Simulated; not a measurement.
# W4Tl4, PBE: a self-consistent calculation at fixed positions

Program: an electronic-structure code (development build), plane waves with its own PAW datasets. The cell is a known structure type with other elements put in, at an estimated volume. It was generated, and needn't be a real material.

## Input

Lengths are in Å, energies in eV and positions fractional. Keys for the starting density, mixing and convergence are left out.

```yaml
crystal:
  lattice:
    - [3.99236092, 0.0, 6.46227911]
    - [0.0, 3.99236092, 0.0]
    - [3.99236092, 0.0, -6.46227911]
  atoms:
    - { symbol: W, position: [0.0537, 0.25, 0.1963], spin: 1, spin_axis: [1.0, 0.0, 0.0] }
    - { symbol: W, position: [0.5537, 0.25, 0.6963], spin: 1, spin_axis: [-0.5, 0.86602, 0.0] }
    - { symbol: W, position: [0.4463, 0.75, 0.3037], spin: 1, spin_axis: [-0.49999, -0.86603, 0.0] }
    - { symbol: W, position: [0.9463, 0.75, 0.8037], spin: 1, spin_axis: [1.0, 1.0e-05, 0.0] }
    - { symbol: Tl, position: [0.25195, 0.25, 0.99805] }
    - { symbol: Tl, position: [0.75195, 0.25, 0.49805] }
    - { symbol: Tl, position: [0.24805, 0.75, 0.50195] }
    - { symbol: Tl, position: [0.74805, 0.75, 0.00195] }
kpoints:
  mp_grid: { grid: [3, 5, 3], shift: [0.5, 0.5, 0.5] }
magnetization:
  noncollinear: true
  spin_orbit: false
scf:
  occupations: { method: fermi_dirac }
hamiltonian:
  pseudopotentials: { kind: paw }
  xc: pbe
basis:
  ecutwfc: 420
```

## Result

- Free energy: -87299.0952 eV per cell, -10912.3869 eV per atom (its zero depends on the PAW datasets)
- Energy extrapolated to zero smearing: -87298.9279 eV per cell
- Valence electrons: 108
- k-points at the start of the run: 15
- Spin: spinor wavefunctions
- Total spin moment of the cell: about (0.0, 0.0, 0.0) μB

Electrons near each atom are the smooth valence density's integral over a sphere (radii in Å: W 1.40, Tl 1.40). The spheres may overlap, only waves up to 11 Å⁻¹ are summed, and the values aren't ionic charges. The spin moments are the program's own, under a smooth weight round each atom that overlaps its neighbours', so an atom can show some of a neighbour's spin and they needn't add up to the total.

| Atom | Electrons | Spin moment (x, y, z), μB |
|---|---|---|
| W 1 | 12.11 | 0.13, -0.11, 0.00 |
| W 2 | 12.11 | -0.13, 0.11, 0.00 |
| W 3 | 12.11 | -0.13, -0.11, 0.00 |
| W 4 | 12.11 | 0.13, 0.11, 0.00 |
| Tl 5 | 11.51 | 0.01, -0.01, 0.00 |
| Tl 6 | 11.51 | -0.01, 0.01, 0.00 |
| Tl 7 | 11.51 | -0.01, -0.01, 0.00 |
| Tl 8 | 11.51 | 0.01, 0.01, 0.00 |

Long-wave Fourier components of the smooth valence density, as its integral over the cell times exp(-iG·r), in electrons:

| h k l | d, Å | Re | Im |
|---|---|---|---|
| 1 0 -1 | 6.462 | 28.8 | 0.00 |
| 1 1 -1 | 3.397 | -5.48 | 0.00 |
| 1 -1 -1 | 3.397 | 5.48 | 0.00 |
| 0 0 2 | 3.397 | 5.48 | 0.00 |
| 2 0 0 | 3.397 | -5.48 | 0.00 |
| 2 0 -2 | 3.231 | -36.1 | 0.00 |
| 1 1 1 | 2.823 | -52.5 | 0.00 |
| 1 -1 1 | 2.823 | 52.5 | 0.00 |
| 0 1 2 | 2.587 | -14.7 | 0.00 |
| 0 1 -2 | 2.587 | 14.7 | 0.00 |
| 2 1 0 | 2.587 | -14.7 | 0.00 |
| 2 -1 0 | 2.587 | 14.7 | 0.00 |
| 1 0 -3 | 2.512 | -23.5 | 0.00 |
| 2 1 -2 | 2.512 | 23.5 | 0.00 |

This state isn't known to be the ground state.
